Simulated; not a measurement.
# Sc2N2, a composed functional: a self-consistent calculation at fixed positions

Program: an electronic-structure code (development build), plane waves with its own PAW datasets. The cell is strained, with displaced atoms. It was generated, and needn't be a real material.

## Input

Lengths are in Å, energies in eV and positions fractional. Keys for the starting density, mixing and convergence are left out.

```yaml
crystal:
  lattice:
    - [-2.23018, 4.415851, 2.237566]
    - [2.200545, -0.002721, 2.213373]
    - [2.215304, 2.209228, -0.01748]
  atoms:
    - { symbol: Sc, position: [0.238184, 0.798653, 0.461732] }
    - { symbol: Sc, position: [0.761965, 0.26245, 0.509465] }
    - { symbol: "N", position: [0.99108, 0.976962, 0.020688] }
    - { symbol: "N", position: [0.501138, 0.482884, 0.037824] }
kpoints:
  mp_grid: { grid: [2, 5, 5], shift: [0, 0, 0] }
magnetization:
  spin_polarized: false
scf:
  occupations: { method: fermi_dirac }
hamiltonian:
  pseudopotentials: { kind: paw }
  xc:
    exchange: pbe
    correlation: pbe
    exx: { coeff: 0.253, omega: 0.284 }
basis:
  ecutwfc: 420
```

## Result

The hybrid ran on the mesh above. Its free energy and density were then corrected to a 4×7×7 mesh, by adding the change that a PBE run showed between the two meshes.

- Free energy: -5047.4498 eV per cell, -1261.8625 eV per atom (its zero depends on the PAW datasets)
- Valence electrons: 32
- k-points at the start of the run: 26
- Spin: not polarised

Electrons near each atom are the smooth valence density's integral over a sphere (radii in Å: Sc 1.40, N 1.02). The spheres may overlap, only waves up to 11 Å⁻¹ are summed, and the values aren't ionic charges.

| Atom | Electrons |
|---|---|
| Sc 1 | 10.08 |
| Sc 2 | 10.11 |
| N 3 | 5.08 |
| N 4 | 4.97 |

Long-wave Fourier components of the smooth valence density, as the integral over the cell of the density times exp(-iG·r), in electrons:

| h k l | d, Å | Re | Im |
|---|---|---|---|
| 1 0 0 | 5.140 | 1.26 | 0.29 |
| 0 1 0 | 2.676 | 1.29 | -0.12 |
| 1 0 1 | 2.672 | -2.42 | 0.32 |
| 0 1 1 | 2.662 | 0.46 | 0.42 |
| 0 0 1 | 2.574 | -4.80 | -2.12 |
| 2 0 0 | 2.570 | -4.74 | 0.32 |
| 1 -1 0 | 2.551 | -4.46 | -2.67 |
| 1 1 1 | 2.547 | -4.73 | 0.91 |
| 1 1 0 | 2.228 | 14.2 | -0.97 |
| 1 -1 -1 | 2.215 | 14.3 | 1.34 |
| 2 0 1 | 2.209 | 13.7 | 0.09 |
| 1 0 -1 | 2.052 | 0.69 | -0.14 |
| 2 1 1 | 2.029 | -1.49 | 0.72 |
| 2 -1 0 | 2.027 | -2.08 | -0.22 |

This state isn't known to be the ground state.
